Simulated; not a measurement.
# P2K4Be, PBE: a self-consistent calculation at fixed positions

Program: an electronic-structure code (development build), plane waves with its own PAW datasets. The cell is a slab in vacuum. It was generated, and needn't be a real material.

## Input

Lengths are in Å, energies in eV and positions fractional. Keys for the starting density, mixing and convergence are left out.

```yaml
crystal:
  lattice:
    - [5.482206, 0.0, 0.0]
    - [-2.809856, 8.194446, 0.0]
    - [0.0, 0.0, 13.185374]
  atoms:
    - { symbol: P, position: [0.236843, 0.218652, 0.134851] }
    - { symbol: P, position: [0.041497, 0.75071, 0.076958] }
    - { symbol: K, position: [0.657111, 0.036717, 0.222234] }
    - { symbol: K, position: [0.091827, 0.806886, 0.31266] }
    - { symbol: K, position: [0.404396, 0.594131, 0.166085] }
    - { symbol: K, position: [0.851495, 0.334182, 0.029358] }
    - { symbol: Be, position: [0.148867, 0.956156, 0.09648] }
kpoints:
  mp_grid: { grid: [4, 3, 1], shift: [0.0, 0.0, 0.0] }
magnetization:
  spin_polarized: false
scf:
  occupations: { method: fermi_dirac }
  lower_state_search: "off"
hamiltonian:
  pseudopotentials: { kind: paw }
  xc: pbe
basis:
  ecutwfc: 420
```

## Result

- Free energy: -7754.2928 eV per cell, -1107.7561 eV per atom (its zero depends on the PAW datasets)
- Energy extrapolated to zero smearing: -7754.2106 eV per cell
- Valence electrons: 48
- k-points at the start of the run: 7
- Spin: not polarised

Electrons near each atom are the smooth valence density's integral over a sphere (radii in Å: P 1.39, K 1.40, Be 1.31). The spheres may overlap, only waves up to 11 Å⁻¹ are summed, and the values aren't ionic charges.

| Atom | Electrons |
|---|---|
| P 1 | 4.31 |
| P 2 | 4.61 |
| K 3 | 7.85 |
| K 4 | 7.84 |
| K 5 | 7.87 |
| K 6 | 7.84 |
| Be 7 | 2.40 |

Long-wave Fourier components of the smooth valence density, as its integral over the cell times exp(-iG·r), in electrons:

| h k l | d, Å | Re | Im |
|---|---|---|---|
| 0 0 1 | 13.185 | 20.3 | -32.4 |
| 0 1 0 | 8.194 | 2.51 | 3.76 |
| 0 1 1 | 6.960 | 1.44 | -11.0 |
| 0 1 -1 | 6.960 | -11.2 | -0.76 |
| 0 0 2 | 6.593 | -6.83 | -16.2 |
| 1 -1 0 | 5.212 | -7.56 | -0.20 |
| 1 0 0 | 5.186 | 5.21 | -2.29 |
| 0 1 2 | 5.137 | -12.4 | -4.04 |
| 0 1 -2 | 5.137 | -4.08 | -11.8 |
| 1 -1 1 | 4.847 | -2.36 | 5.62 |
| 1 -1 -1 | 4.847 | -5.19 | 0.14 |
| 1 0 1 | 4.826 | -1.65 | 2.01 |
| 1 0 -1 | 4.826 | 6.19 | 1.57 |
| 0 0 3 | 4.395 | -1.03 | -1.52 |

This state isn't known to be the ground state.
